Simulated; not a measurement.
# ErGeS4Li2, a composed functional +U: a self-consistent calculation at fixed positions

Program: an electronic-structure code (development build), plane waves with its own PAW datasets. The cell is a known structure type with other elements put in, at an estimated volume. It was generated, and needn't be a real material.

## Input

Lengths are in Å, energies in eV and positions fractional. Keys for the starting density, mixing and convergence are left out.

```yaml
crystal:
  lattice:
    - [-3.17613946, 3.17613946, 3.73486445]
    - [3.17613946, -3.17613946, 3.73486445]
    - [3.17613946, 3.17613946, -3.73486445]
  atoms:
    - { symbol: Er, position: [0.0, 0.0, 0.0] }
    - { symbol: Ge, position: [0.5, 0.5, 0.0] }
    - { symbol: S, position: [0.46722, 0.46722, 0.60724] }
    - { symbol: S, position: [0.53278, 0.14002, 0.0] }
    - { symbol: S, position: [0.85998, 0.85998, 0.39276] }
    - { symbol: S, position: [0.14002, 0.53278, 0.0] }
    - { symbol: Li, position: [0.75, 0.25, 0.5] }
    - { symbol: Li, position: [0.25, 0.75, 0.5] }
kpoints:
  mp_grid: { grid: [4, 4, 4], shift: [0.5, 0.5, 0.5] }
magnetization:
  spin_polarized: false
scf:
  occupations: { method: fermi_dirac }
hamiltonian:
  pseudopotentials: { kind: paw }
  xc: { exchange: r2scan, correlation: pbe }
  hubbard:
    projectors: all-electron-ortho-atomic
    sites: [{ species: Er, l: f, u: 8.24, j: 0.68 }]
basis:
  ecutwfc: 500
```

## Result

- Free energy: -20440.9622 eV per cell, -2555.1203 eV per atom (its zero depends on the PAW datasets)
- Energy extrapolated to zero smearing: -20440.9622 eV per cell
- Valence electrons: 66
- k-points at the start of the run: 11
- Spin: not polarised

Electrons near each atom are the smooth valence density's integral over a sphere (radii in Å: Er 1.40, Ge 1.40, S 1.32, Li 1.40). The spheres may overlap, only waves up to 11 Å⁻¹ are summed, and the values aren't ionic charges.

| Atom | Electrons |
|---|---|
| Er 1 | 19.95 |
| Ge 2 | 13.71 |
| S 3 | 5.55 |
| S 4 | 5.55 |
| S 5 | 5.55 |
| S 6 | 5.55 |
| Li 7 | 3.00 |
| Li 8 | 3.00 |

Eigenvalues of the Hubbard occupation matrices (for one spin):

- Er 1 4f: 0.00 1.00 1.00 1.00 1.00 1.00 1.00

Long-wave Fourier components of the smooth valence density, as its integral over the cell times exp(-iG·r), in electrons:

| h k l | d, Å | Re | Im |
|---|---|---|---|
| 0 1 0 | 4.839 | 3.49 | 0.00 |
| 0 1 -1 | 4.839 | 3.49 | 0.00 |
| 1 0 0 | 4.839 | 3.49 | 0.00 |
| 1 0 -1 | 4.839 | 3.49 | 0.00 |
| 0 0 1 | 4.492 | 26.5 | 0.00 |
| 1 -1 0 | 4.492 | 26.5 | 0.00 |
| 1 1 -1 | 3.735 | 16.2 | 0.00 |
| 1 -1 1 | 3.176 | 19.7 | 0.00 |
| 1 -1 -1 | 3.176 | 19.7 | 0.00 |
| 0 2 -1 | 2.872 | 26.8 | -7.89 |
| 1 1 0 | 2.872 | 26.8 | 7.89 |
| 1 1 -2 | 2.872 | 26.8 | 7.89 |
| 2 0 -1 | 2.872 | 26.8 | -7.89 |
| 0 1 1 | 2.655 | 5.75 | -4.38 |

This state isn't known to be the ground state.
